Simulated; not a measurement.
# TbInNi4, PBE: a self-consistent calculation at fixed positions

Program: an electronic-structure code (development build), plane waves with its own PAW datasets. The cell is a known structure type with other elements put in, at an estimated volume. It was generated, and needn't be a real material.

## Input

Lengths are in Å, energies in eV and positions fractional. Keys for the starting density, mixing and convergence are left out.

```yaml
crystal:
  lattice:
    - [0.0, 3.540026, 3.540026]
    - [3.540026, 0.0, 3.540026]
    - [3.540026, 3.540026, 0.0]
  atoms:
    - { symbol: Tb, position: [0.75, 0.75, 0.75] }
    - { symbol: In, position: [0.0, 0.0, 0.0] }
    - { symbol: Ni, position: [0.37437, 0.37437, 0.37437] }
    - { symbol: Ni, position: [0.87689, 0.37437, 0.37437] }
    - { symbol: Ni, position: [0.37437, 0.37437, 0.87689] }
    - { symbol: Ni, position: [0.37437, 0.87689, 0.37437] }
kpoints:
  mp_grid: { grid: [5, 5, 5], shift: [0.0, 0.0, 0.0] }
magnetization:
  spin_polarized: false
scf:
  occupations: { method: fermi_dirac }
  lower_state_search: "off"
hamiltonian:
  pseudopotentials: { kind: paw }
  xc: pbe
basis:
  ecutwfc: 420
```

## Result

- Free energy: -38897.5877 eV per cell, -6482.9313 eV per atom (its zero depends on the PAW datasets)
- Energy extrapolated to zero smearing: -38897.1143 eV per cell
- Valence electrons: 104
- k-points at the start of the run: 10
- Spin: not polarised

Electrons near each atom are the smooth valence density's integral over a sphere (radii in Å: Tb 1.40, In 1.40, Ni 1.38). The spheres may overlap, only waves up to 11 Å⁻¹ are summed, and the values aren't ionic charges.

| Atom | Electrons |
|---|---|
| Tb 1 | 16.91 |
| In 2 | 11.44 |
| Ni 3 | 17.74 |
| Ni 4 | 17.74 |
| Ni 5 | 17.74 |
| Ni 6 | 17.74 |

Long-wave Fourier components of the smooth valence density, as its integral over the cell times exp(-iG·r), in electrons:

| h k l | d, Å | Re | Im |
|---|---|---|---|
| 0 1 0 | 4.088 | -12.0 | -7.78 |
| 1 0 0 | 4.088 | -12.0 | -7.78 |
| 0 0 1 | 4.088 | -12.0 | -7.78 |
| 1 1 1 | 4.088 | -12.0 | 7.78 |
| 1 1 0 | 3.540 | -4.91 | 0.00 |
| 0 1 1 | 3.540 | -4.91 | 0.00 |
| 1 0 1 | 3.540 | -4.91 | 0.00 |
| 1 -1 0 | 2.503 | 16.2 | 0.00 |
| 0 1 -1 | 2.503 | 16.2 | 0.00 |
| 1 0 -1 | 2.503 | 16.2 | 0.00 |
| 1 2 1 | 2.503 | 16.2 | 0.00 |
| 2 1 1 | 2.503 | 16.2 | 0.00 |
| 1 1 2 | 2.503 | 16.2 | 0.00 |
| 1 -1 1 | 2.135 | 20.8 | 23.9 |

This state isn't known to be the ground state.
